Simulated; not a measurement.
# Li2Be2B2O6, PBE: a self-consistent calculation at fixed positions

Program: an electronic-structure code (development build), plane waves with its own PAW datasets. The cell is a slab in vacuum. It was generated, and needn't be a real material.

## Input

Lengths are in Å, energies in eV and positions fractional. Keys for the starting density, mixing and convergence are left out.

```yaml
crystal:
  lattice:
    - [6.053476, 0.0, 0.0]
    - [1.60313, 4.338131, 0.0]
    - [0.0, 0.0, 13.885024]
  atoms:
    - { symbol: Li, position: [0.276821, 0.007775, 0.175746] }
    - { symbol: Li, position: [0.897159, 0.422878, 0.105425] }
    - { symbol: Be, position: [0.375006, 0.471425, 0.064792] }
    - { symbol: Be, position: [0.805351, 0.961575, 0.217067] }
    - { symbol: B, position: [0.428284, 0.465922, 0.250502] }
    - { symbol: B, position: [0.745472, 0.965997, 0.026624] }
    - { symbol: O, position: [0.244665, 0.202265, 0.048831] }
    - { symbol: O, position: [0.952913, 0.21898, 0.223021] }
    - { symbol: O, position: [0.369268, 0.582356, 0.166798] }
    - { symbol: O, position: [0.812004, 0.845434, 0.110673] }
    - { symbol: O, position: [0.673133, 0.282353, 0.023843] }
    - { symbol: O, position: [0.510409, 0.14513, 0.256995] }
kpoints:
  mp_grid: { grid: [3, 4, 1], shift: [0.0, 0.5, 0.0] }
magnetization:
  spin_polarized: false
scf:
  occupations: { method: fermi_dirac }
  lower_state_search: "off"
hamiltonian:
  pseudopotentials: { kind: paw }
  xc: pbe
basis:
  ecutwfc: 420
```

## Result

- Free energy: -4313.0818 eV per cell, -359.4235 eV per atom (its zero depends on the PAW datasets)
- Energy extrapolated to zero smearing: -4313.0338 eV per cell
- Valence electrons: 52
- k-points at the start of the run: 6
- Spin: not polarised

Electrons near each atom are the smooth valence density's integral over a sphere (radii in Å: Li 1.40, Be 1.31, B 1.15, O 0.95). The spheres may overlap, only waves up to 11 Å⁻¹ are summed, and the values aren't ionic charges.

| Atom | Electrons |
|---|---|
| Li 1 | 3.72 |
| Li 2 | 3.80 |
| Be 3 | 3.38 |
| Be 4 | 3.09 |
| B 5 | 4.48 |
| B 6 | 4.47 |
| O 7 | 5.54 |
| O 8 | 5.57 |
| O 9 | 6.02 |
| O 10 | 5.98 |
| O 11 | 5.80 |
| O 12 | 5.78 |

Long-wave Fourier components of the smooth valence density, as its integral over the cell times exp(-iG·r), in electrons:

| h k l | d, Å | Re | Im |
|---|---|---|---|
| 0 0 1 | 13.885 | 28.2 | -33.6 |
| 0 0 2 | 6.942 | -4.19 | -24.1 |
| 1 0 0 | 5.678 | -5.10 | 2.90 |
| 1 0 1 | 5.256 | -1.10 | 6.53 |
| 1 0 -1 | 5.256 | -0.65 | -0.20 |
| 0 0 3 | 4.628 | -3.74 | -2.19 |
| 1 0 2 | 4.395 | 2.07 | 2.41 |
| 1 0 -2 | 4.395 | 1.56 | 5.43 |
| 0 1 0 | 4.338 | 3.58 | -14.6 |
| 1 1 0 | 4.226 | 1.77 | 5.27 |
| 0 1 1 | 4.141 | -6.77 | -9.32 |
| 0 1 -1 | 4.141 | 8.72 | -4.39 |
| 1 1 1 | 4.042 | 2.77 | 0.94 |
| 1 1 -1 | 4.042 | -2.62 | 4.52 |

This state isn't known to be the ground state.
